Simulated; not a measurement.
# CoO2H2, PBEsol: a self-consistent calculation at fixed positions

Program: an electronic-structure code (development build), plane waves with its own PAW datasets. The cell matches entry 1548810 of the Crystallography Open Database, at 0.979 times its volume per atom.

## Input

Lengths are in Å, energies in eV and positions fractional. Keys for the starting density, mixing and convergence are left out.

```yaml
crystal:
  lattice:
    - [3.16301095, 0.0, 0.0]
    - [-1.58150548, 2.73925088, 0.0]
    - [0.0, 0.0, 4.6194256]
  atoms:
    - { symbol: Co, position: [0.0, 0.0, 0.0] }
    - { symbol: O, position: [0.3333, 0.6667, 0.2246] }
    - { symbol: O, position: [0.6667, 0.3333, 0.7754] }
    - { symbol: H, position: [0.3333, 0.6667, 0.429] }
    - { symbol: H, position: [0.6667, 0.3333, 0.571] }
kpoints:
  mp_grid: { grid: [7, 7, 4], shift: [0.0, 0.0, 0.5] }
magnetization:
  spin_polarized: false
scf:
  occupations: { method: fermi_dirac }
  lower_state_search: "off"
hamiltonian:
  pseudopotentials: { kind: paw }
  xc: pbesol
basis:
  ecutwfc: 420
```

## Result

- Free energy: -6244.2022 eV per cell, -1248.8404 eV per atom (its zero depends on the PAW datasets)
- Energy extrapolated to zero smearing: -6244.1289 eV per cell
- Valence electrons: 31
- k-points at the start of the run: 56
- Spin: not polarised

Electrons near each atom are the smooth valence density's integral over a sphere (radii in Å: Co 1.39, O 0.95, H 0.66). The spheres may overlap, only waves up to 11 Å⁻¹ are summed, and the values aren't ionic charges.

| Atom | Electrons |
|---|---|
| Co 1 | 16.65 |
| O 2 | 5.82 |
| O 3 | 5.82 |
| H 4 | 1.11 |
| H 5 | 1.11 |

Long-wave Fourier components of the smooth valence density, as its integral over the cell times exp(-iG·r), in electrons:

| h k l | d, Å | Re | Im |
|---|---|---|---|
| 0 0 1 | 4.619 | 15.1 | 0.00 |
| 0 1 0 | 2.739 | 7.34 | 0.00 |
| 1 0 0 | 2.739 | 7.34 | 0.00 |
| 1 -1 0 | 2.739 | 7.33 | 0.00 |
| 0 1 1 | 2.356 | 17.2 | 0.00 |
| 0 1 -1 | 2.356 | 4.12 | 0.00 |
| 1 0 1 | 2.356 | 4.12 | 0.00 |
| 1 0 -1 | 2.356 | 17.2 | 0.00 |
| 1 -1 1 | 2.356 | 17.2 | 0.00 |
| 1 -1 -1 | 2.356 | 4.12 | 0.00 |
| 0 0 2 | 2.310 | 4.27 | 0.00 |
| 0 1 2 | 1.766 | 11.6 | 0.00 |
| 0 1 -2 | 1.766 | 9.87 | 0.00 |
| 1 0 2 | 1.766 | 9.87 | 0.00 |

This state isn't known to be the ground state.
